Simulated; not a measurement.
# Sc2Ga2, r2SCAN: a self-consistent calculation at fixed positions

Program: an electronic-structure code (development build), plane waves with its own PAW datasets. The cell is a slab in vacuum. It was generated, and needn't be a real material.

## Input

Lengths are in Å, energies in eV and positions fractional. Keys for the starting density, mixing and convergence are left out.

```yaml
crystal:
  lattice:
    - [5.308246, 0.0, 0.0]
    - [1.267439, -3.90477, 0.0]
    - [0.0, 0.0, 16.014959]
  atoms:
    - { symbol: Sc, position: [0.799542, 0.095522, 0.20711] }
    - { symbol: Sc, position: [0.307836, 0.737613, 0.068704] }
    - { symbol: Ga, position: [0.204845, 0.349755, 0.166756] }
    - { symbol: Ga, position: [0.860466, 0.598239, 0.060867] }
kpoints:
  mp_grid: { grid: [4, 5, 1], shift: [0.0, 0.0, 0.0] }
magnetization:
  spin_polarized: false
scf:
  occupations: { method: fermi_dirac, width: 0.0614 }
  lower_state_search: "off"
hamiltonian:
  pseudopotentials: { kind: paw }
  xc: r2scan
basis:
  ecutwfc: 500
```

## Result

- Free energy: -11859.5743 eV per cell, -2964.8936 eV per atom (its zero depends on the PAW datasets)
- Energy extrapolated to zero smearing: -11859.5384 eV per cell
- Valence electrons: 48
- k-points at the start of the run: 11
- Spin: not polarised

Electrons near each atom are the smooth valence density's integral over a sphere (radii in Å: Sc 1.40, Ga 1.40). The spheres may overlap, only waves up to 11 Å⁻¹ are summed, and the values aren't ionic charges.

| Atom | Electrons |
|---|---|
| Sc 1 | 9.27 |
| Sc 2 | 9.51 |
| Ga 3 | 12.26 |
| Ga 4 | 12.05 |

Long-wave Fourier components of the smooth valence density, as its integral over the cell times exp(-iG·r), in electrons:

| h k l | d, Å | Re | Im |
|---|---|---|---|
| 0 0 1 | 16.015 | 30.9 | -30.7 |
| 0 0 2 | 8.008 | 0.62 | -31.9 |
| 0 0 3 | 5.338 | -11.1 | -13.0 |
| 1 0 0 | 5.049 | 9.99 | -2.16 |
| 1 0 1 | 4.815 | 4.23 | -8.77 |
| 1 0 -1 | 4.815 | 8.15 | 4.33 |
| 1 0 2 | 4.271 | -5.38 | -6.26 |
| 1 0 -2 | 4.271 | 4.53 | 6.55 |
| 0 0 4 | 4.004 | -2.63 | -2.07 |
| 0 1 0 | 3.905 | -9.04 | 0.89 |
| 0 1 1 | 3.794 | -15.5 | 9.71 |
| 0 1 -1 | 3.794 | -3.78 | 4.12 |
| 1 1 0 | 3.689 | -6.64 | 3.20 |
| 1 0 3 | 3.668 | -6.64 | 4.24 |

This state isn't known to be the ground state.
